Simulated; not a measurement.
# GeH6K2N6, r2SCAN: a self-consistent calculation at fixed positions

Program: an electronic-structure code (development build), plane waves with its own PAW datasets. The cell is a known structure type with other elements put in, at an estimated volume. It was generated, and needn't be a real material.

## Input

Lengths are in Å, energies in eV and positions fractional. Keys for the starting density, mixing and convergence are left out.

```yaml
crystal:
  lattice:
    - [3.20403, 1.849844, 4.184196]
    - [-3.20403, 1.849844, 4.184196]
    - [0.0, -3.699697, 4.184196]
  atoms:
    - { symbol: Ge, position: [0.0, 0.0, 0.0] }
    - { symbol: H, position: [0.23731, 0.359005, 0.797866] }
    - { symbol: H, position: [0.797866, 0.23731, 0.359005] }
    - { symbol: H, position: [0.359005, 0.797866, 0.23731] }
    - { symbol: H, position: [0.76269, 0.640995, 0.202134] }
    - { symbol: H, position: [0.202134, 0.76269, 0.640995] }
    - { symbol: H, position: [0.640995, 0.202134, 0.76269] }
    - { symbol: K, position: [0.28715, 0.28715, 0.28715] }
    - { symbol: K, position: [0.71285, 0.71285, 0.71285] }
    - { symbol: "N", position: [0.296, 0.1778, 0.7986] }
    - { symbol: "N", position: [0.7986, 0.296, 0.1778] }
    - { symbol: "N", position: [0.1778, 0.7986, 0.296] }
    - { symbol: "N", position: [0.704, 0.8222, 0.2014] }
    - { symbol: "N", position: [0.2014, 0.704, 0.8222] }
    - { symbol: "N", position: [0.8222, 0.2014, 0.704] }
kpoints:
  mp_grid: { grid: [4, 4, 4], shift: [0.0, 0.0, 0.0] }
magnetization:
  spin_polarized: false
scf:
  occupations: { method: fermi_dirac, width: 0.0381 }
  lower_state_search: "off"
hamiltonian:
  pseudopotentials: { kind: paw }
  xc: r2scan
basis:
  ecutwfc: 500
```

## Result

- Free energy: -9782.0871 eV per cell, -652.1391 eV per atom (its zero depends on the PAW datasets)
- Energy extrapolated to zero smearing: -9782.0497 eV per cell
- Valence electrons: 68
- k-points at the start of the run: 14
- Spin: not polarised

Electrons near each atom are the smooth valence density's integral over a sphere (radii in Å: Ge 1.40, H 0.66, K 1.40, N 1.02). The spheres may overlap, only waves up to 11 Å⁻¹ are summed, and the values aren't ionic charges.

| Atom | Electrons |
|---|---|
| Ge 1 | 13.73 |
| H 2 | 1.11 |
| H 3 | 1.11 |
| H 4 | 1.11 |
| H 5 | 1.11 |
| H 6 | 1.11 |
| H 7 | 1.11 |
| K 8 | 7.91 |
| K 9 | 7.91 |
| N 10 | 4.93 |
| N 11 | 4.93 |
| N 12 | 4.93 |
| N 13 | 4.93 |
| N 14 | 4.93 |
| N 15 | 4.93 |

Long-wave Fourier components of the smooth valence density, as its integral over the cell times exp(-iG·r), in electrons:

| h k l | d, Å | Re | Im |
|---|---|---|---|
| 0 1 0 | 5.076 | 12.2 | 0.00 |
| 1 0 0 | 5.076 | 12.2 | 0.00 |
| 0 0 1 | 5.076 | 12.2 | 0.00 |
| 1 1 1 | 4.184 | 12.5 | 0.00 |
| 0 1 1 | 4.157 | 7.50 | 0.00 |
| 1 0 1 | 4.157 | 7.50 | 0.00 |
| 1 1 0 | 4.157 | 7.50 | 0.00 |
| 1 -1 0 | 3.204 | 12.1 | 0.00 |
| 0 1 -1 | 3.204 | 12.1 | 0.00 |
| 1 0 -1 | 3.204 | 12.1 | 0.00 |
| 1 2 1 | 2.732 | 8.15 | 0.00 |
| 2 1 1 | 2.732 | 8.15 | 0.00 |
| 1 1 2 | 2.732 | 8.15 | 0.00 |
| 1 -1 1 | 2.709 | 7.53 | 0.00 |

This state isn't known to be the ground state.
